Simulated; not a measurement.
# Sr2Ti2Si2S8, PBE +U: a self-consistent calculation at fixed positions

Program: an electronic-structure code (development build), plane waves with its own PAW datasets. The cell is a known structure type with other elements put in, at an estimated volume. It was generated, and needn't be a real material.

## Input

Lengths are in Å, energies in eV and positions fractional. Keys for the starting density, mixing and convergence are left out.

```yaml
crystal:
  lattice:
    - [-10.16915, 0.0, 0.0]
    - [0.0, -5.02177271, 3.14996303]
    - [0.0, 5.02177271, 3.14996303]
  atoms:
    - { symbol: Sr, position: [0.0, 0.0, 0.0] }
    - { symbol: Sr, position: [0.5, 0.0, 0.0] }
    - { symbol: Ti, position: [0.25, 0.61211, 0.27383], spin: 1.0 }
    - { symbol: Ti, position: [0.75, 0.27383, 0.61211], spin: -1.0 }
    - { symbol: Si, position: [0.25, 0.2701, 0.7057] }
    - { symbol: Si, position: [0.75, 0.7057, 0.2701] }
    - { symbol: S, position: [0.5834, 0.9133, 0.4641] }
    - { symbol: S, position: [0.4166, 0.4641, 0.9133] }
    - { symbol: S, position: [0.9166, 0.9133, 0.4641] }
    - { symbol: S, position: [0.0834, 0.4641, 0.9133] }
    - { symbol: S, position: [0.25, 0.9147, 0.7091] }
    - { symbol: S, position: [0.75, 0.7091, 0.9147] }
    - { symbol: S, position: [0.25, 0.1958, 0.3282] }
    - { symbol: S, position: [0.75, 0.3282, 0.1958] }
kpoints:
  mp_grid: { grid: [2, 4, 4], shift: [0.0, 0.0, 0.0] }
magnetization:
  spin_polarized: true
scf:
  occupations: { method: fermi_dirac }
  lower_state_search: "off"
hamiltonian:
  pseudopotentials: { kind: paw }
  xc: pbe
  hubbard:
    projectors: all-electron-ortho-atomic
    sites: [{ species: Ti, l: d, u_eff: 5.11 }]
basis:
  ecutwfc: 420
```

## Result

- Free energy: -20588.0676 eV per cell, -1470.5763 eV per atom (its zero depends on the PAW datasets)
- Energy extrapolated to zero smearing: -20588.0676 eV per cell
- Valence electrons: 100
- k-points at the start of the run: 20
- Spin: collinear
- Total spin moment of the cell: about 0.0 μB

Electrons near each atom are the smooth valence density's integral over a sphere (radii in Å: Sr 1.40, Ti 1.40, Si 1.40, S 1.32). The spheres may overlap, only waves up to 11 Å⁻¹ are summed, and the values aren't ionic charges. The spin moments are the program's own, from other spheres that don't overlap.

| Atom | Electrons | Spin moment, μB |
|---|---|---|
| Sr 1 | 8.01 | 0.00 |
| Sr 2 | 8.01 | 0.00 |
| Ti 3 | 10.69 | 1.50 |
| Ti 4 | 10.69 | -1.50 |
| Si 5 | 4.25 | 0.01 |
| Si 6 | 4.25 | -0.01 |
| S 7 | 5.49 | 0.01 |
| S 8 | 5.49 | -0.01 |
| S 9 | 5.49 | 0.01 |
| S 10 | 5.49 | -0.01 |
| S 11 | 5.58 | -0.01 |
| S 12 | 5.58 | 0.01 |
| S 13 | 5.51 | -0.01 |
| S 14 | 5.51 | 0.01 |

Long-wave Fourier components of the smooth valence density, as its integral over the cell times exp(-iG·r), in electrons:

| h k l | d, Å | Re | Im |
|---|---|---|---|
| 0 0 1 | 5.337 | 5.90 | -2.25 |
| 0 1 0 | 5.337 | 5.90 | -2.25 |
| 2 0 0 | 5.085 | -19.2 | 0.00 |
| 0 1 -1 | 5.022 | -9.06 | 0.00 |
| 1 0 1 | 4.726 | -5.39 | -5.08 |
| 1 0 -1 | 4.726 | 5.39 | -5.08 |
| 1 1 0 | 4.726 | 5.39 | 5.08 |
| 1 -1 0 | 4.726 | -5.39 | 5.08 |
| 1 1 -1 | 4.503 | -13.2 | 0.00 |
| 1 -1 1 | 4.503 | 13.2 | 0.00 |
| 2 0 1 | 3.681 | 17.6 | 5.16 |
| 2 0 -1 | 3.681 | 17.6 | -5.16 |
| 2 1 0 | 3.681 | 17.6 | 5.16 |
| 2 -1 0 | 3.681 | 17.6 | -5.16 |

This state isn't known to be the ground state.
